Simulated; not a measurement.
# Si4Nd2S4, r2SCAN: a self-consistent calculation at fixed positions

Program: an electronic-structure code (development build), plane waves with its own PAW datasets. The cell is a slab in vacuum. It was generated, and needn't be a real material.

## Input

Lengths are in Å, energies in eV and positions fractional. Keys for the starting density, mixing and convergence are left out.

```yaml
crystal:
  lattice:
    - [4.221984, 0.0, 0.0]
    - [2.17913, -5.704372, 0.0]
    - [0.0, 0.0, 20.793676]
  atoms:
    - { symbol: Si, position: [0.212329, 0.47576, 0.168733] }
    - { symbol: Si, position: [0.132954, 0.723341, 0.365862] }
    - { symbol: Si, position: [0.617045, 0.786215, 0.014942] }
    - { symbol: Si, position: [0.517681, 0.06567, 0.215286] }
    - { symbol: Nd, position: [0.904851, 0.161541, 0.097328] }
    - { symbol: Nd, position: [0.796667, 0.368251, 0.27933] }
    - { symbol: S, position: [0.707052, 0.690606, 0.132244] }
    - { symbol: S, position: [0.519023, 0.967661, 0.328469] }
    - { symbol: S, position: [0.171696, 0.560288, 0.055515] }
    - { symbol: S, position: [0.08259, 0.827601, 0.240982] }
kpoints:
  mp_grid: { grid: [5, 3, 1], shift: [0.0, 0.0, 0.0] }
magnetization:
  spin_polarized: false
scf:
  occupations: { method: fermi_dirac, width: 0.0298 }
  lower_state_search: standard
hamiltonian:
  pseudopotentials: { kind: paw }
  xc: r2scan
basis:
  ecutwfc: 500
```

## Result

- Free energy: -20862.5725 eV per cell, -2086.2572 eV per atom (its zero depends on the PAW datasets)
- Energy extrapolated to zero smearing: -20862.5138 eV per cell
- Valence electrons: 68
- k-points at the start of the run: 8
- Spin: not polarised

Electrons near each atom are the smooth valence density's integral over a sphere (radii in Å: Si 1.40, Nd 1.40, S 1.32). The spheres may overlap, only waves up to 11 Å⁻¹ are summed, and the values aren't ionic charges.

| Atom | Electrons |
|---|---|
| Si 1 | 3.52 |
| Si 2 | 2.79 |
| Si 3 | 2.93 |
| Si 4 | 3.36 |
| Nd 5 | 11.47 |
| Nd 6 | 11.50 |
| S 7 | 5.50 |
| S 8 | 5.27 |
| S 9 | 5.37 |
| S 10 | 5.38 |

Long-wave Fourier components of the smooth valence density, as its integral over the cell times exp(-iG·r), in electrons:

| h k l | d, Å | Re | Im |
|---|---|---|---|
| 0 0 1 | 20.794 | 19.8 | -49.3 |
| 0 0 2 | 10.397 | -14.6 | -14.3 |
| 0 0 3 | 6.931 | 6.16 | -3.29 |
| 0 1 0 | 5.704 | -0.93 | -2.16 |
| 0 1 1 | 5.501 | -4.91 | -0.73 |
| 0 1 -1 | 5.501 | 2.18 | -1.81 |
| 0 0 4 | 5.198 | -0.87 | -17.5 |
| 0 1 2 | 5.001 | -2.85 | 4.72 |
| 0 1 -2 | 5.001 | 3.92 | 3.02 |
| 0 1 3 | 4.404 | 0.15 | -1.10 |
| 0 1 -3 | 4.404 | -1.33 | 3.47 |
| 0 0 5 | 4.159 | -14.5 | -5.84 |
| 1 1 0 | 3.975 | 5.46 | -4.49 |
| 1 0 0 | 3.944 | 8.08 | 10.1 |

This state isn't known to be the ground state.
